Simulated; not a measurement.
# PdCoO2, PBE +U with spin-orbit coupling: a self-consistent calculation at fixed positions

Program: an electronic-structure code (development build), plane waves with its own PAW datasets. The cell is strained, with displaced atoms. It was generated, and needn't be a real material.

## Input

Lengths are in Å, energies in eV and positions fractional. Keys for the starting density, mixing and convergence are left out.

```yaml
crystal:
  lattice:
    - [1.371, 2.324862, 0.018532]
    - [-1.452448, 2.371886, -0.063714]
    - [0.199448, -1.62023, 5.891543]
  atoms:
    - { symbol: Pd, position: [0.959366, 0.99689, 0.014702], spin: 1, spin_axis: [0.50795, 0.86136, 0.00687] }
    - { symbol: Co, position: [0.520286, 0.408299, 0.480101], spin: 3, spin_axis: [0.50795, 0.86136, 0.00687] }
    - { symbol: O, position: [0.08022, 0.060887, 0.318033] }
    - { symbol: O, position: [0.868517, 0.871134, 0.667954] }
kpoints:
  mp_grid: { grid: [7, 7, 3], shift: [0.5, 0.0, 0.0] }
magnetization:
  noncollinear: true
  spin_orbit: true
scf:
  occupations: { method: fermi_dirac, width: 0.0431 }
hamiltonian:
  pseudopotentials: { kind: paw_fr }
  xc: pbe
  hubbard:
    projectors: all-electron-ortho-atomic
    sites:
      - { species: Co, l: d, u_eff: 1.1 }
      - { species: Pd, l: d, u_eff: 3.3 }
basis:
  ecutwfc: 420
```

## Result

- Free energy: -13231.8088 eV per cell, -3307.9522 eV per atom (its zero depends on the PAW datasets)
- Energy extrapolated to zero smearing: -13231.8077 eV per cell
- Valence electrons: 47
- k-points at the start of the run: 147
- Spin: spinor wavefunctions, with every site's spin moment under 0.01 μB

Electrons near each atom are the smooth valence density's integral over a sphere (radii in Å: Pd 1.40, Co 1.39, O 0.95). The spheres may overlap, only waves up to 11 Å⁻¹ are summed, and the values aren't ionic charges.

| Atom | Electrons |
|---|---|
| Pd 1 | 17.85 |
| Co 2 | 18.31 |
| O 3 | 5.94 |
| O 4 | 5.70 |

Eigenvalues of the Hubbard occupation matrices (spin and orbital together):

- Pd 1 4d: 0.64 0.64 0.97 0.97 0.97 0.97 0.98 0.98 0.99 0.99
- Co 2 3d: 0.39 0.39 0.40 0.40 0.96 0.96 0.97 0.97 0.98 0.98

Long-wave Fourier components of the smooth valence density, as its integral over the cell times exp(-iG·r), in electrons:

| h k l | d, Å | Re | Im |
|---|---|---|---|
| 0 0 1 | 5.868 | -4.53 | -3.57 |
| 0 0 2 | 2.934 | 18.2 | 0.47 |
| 0 1 0 | 2.410 | 6.15 | -4.54 |
| 0 1 -1 | 2.400 | 20.1 | 6.00 |
| 1 0 0 | 2.373 | 3.75 | 4.62 |
| 1 1 -1 | 2.332 | 3.02 | 1.48 |
| 1 0 -1 | 2.276 | 19.8 | 0.52 |
| 1 1 0 | 2.258 | 19.8 | 7.68 |
| 1 0 1 | 2.131 | 12.3 | 0.05 |
| 0 1 1 | 2.090 | 10.0 | 4.41 |
| 1 1 -2 | 2.086 | 11.0 | 3.76 |
| 0 1 -2 | 2.071 | -7.53 | -2.30 |
| 0 0 3 | 1.956 | 4.03 | -4.75 |
| 1 1 1 | 1.937 | -6.02 | -6.08 |

This state isn't known to be the ground state.
